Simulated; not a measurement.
# Ag2GdIn, HSE06: a self-consistent calculation at fixed positions

Program: an electronic-structure code (development build), plane waves with its own PAW datasets. The cell is strained, with displaced atoms. It was generated, and needn't be a real material.

## Input

Lengths are in Å, energies in eV and positions fractional. Keys for the starting density, mixing and convergence are left out.

```yaml
crystal:
  lattice:
    - [-0.002307, 3.518919, 3.49867]
    - [3.51269, -0.013431, 3.509794]
    - [3.48872, 3.506072, 0.010539]
  atoms:
    - { symbol: Ag, position: [0.255108, 0.231545, 0.278388] }
    - { symbol: Ag, position: [0.785005, 0.710443, 0.735619] }
    - { symbol: Gd, position: [0.002672, 0.037633, 0.972607], spin: 7.0 }
    - { symbol: In, position: [0.462998, 0.461212, 0.586963] }
kpoints:
  mp_grid: { grid: [3, 3, 3], shift: [0, 0, 0] }
magnetization:
  spin_polarized: true
scf:
  occupations: { method: fermi_dirac }
hamiltonian:
  pseudopotentials: { kind: paw }
  xc: hse06
basis:
  ecutwfc: 420
```

## Result

The hybrid ran on the mesh above. Its free energy and density were then corrected to a 5×5×5 mesh, by adding the change that a PBE run showed between the two meshes.

- Free energy: -30125.2533 eV per cell, -7531.3133 eV per atom (its zero depends on the PAW datasets)
- Valence electrons: 69
- k-points at the start of the run: 14
- Spin: collinear
- Total spin moment of the cell: about 7.2 μB

Electrons near each atom are the smooth valence density's integral over a sphere (radii in Å: Ag 1.40, Gd 1.40, In 1.40). The spheres may overlap, only waves up to 11 Å⁻¹ are summed, and the values aren't ionic charges. The spin moments are the program's own, from other spheres that don't overlap.

| Atom | Electrons | Spin moment, μB |
|---|---|---|
| Ag 1 | 18.18 | 0.01 |
| Ag 2 | 18.19 | 0.01 |
| Gd 3 | 15.71 | 7.10 |
| In 4 | 11.52 | 0.00 |

Long-wave Fourier components of the smooth valence density, as its integral over the cell times exp(-iG·r), in electrons:

| h k l | d, Å | Re | Im |
|---|---|---|---|
| 0 1 0 | 4.068 | 1.34 | -5.68 |
| 1 0 0 | 4.051 | 6.44 | -2.74 |
| 1 1 1 | 4.047 | 6.57 | -0.34 |
| 0 0 1 | 4.031 | 0.53 | 7.27 |
| 1 0 1 | 3.519 | -7.87 | 3.92 |
| 0 1 1 | 3.502 | -7.32 | -7.09 |
| 1 1 0 | 3.499 | -9.03 | -0.59 |
| 1 -1 0 | 2.492 | 34.9 | -4.68 |
| 1 2 1 | 2.483 | 35.0 | 2.51 |
| 0 1 -1 | 2.481 | 33.1 | 5.85 |
| 2 1 1 | 2.481 | 36.0 | -2.28 |
| 1 1 2 | 2.473 | 34.3 | -3.47 |
| 1 0 -1 | 2.467 | 33.5 | 1.03 |
| 1 -1 1 | 2.126 | 2.68 | 5.28 |

This state isn't known to be the ground state.
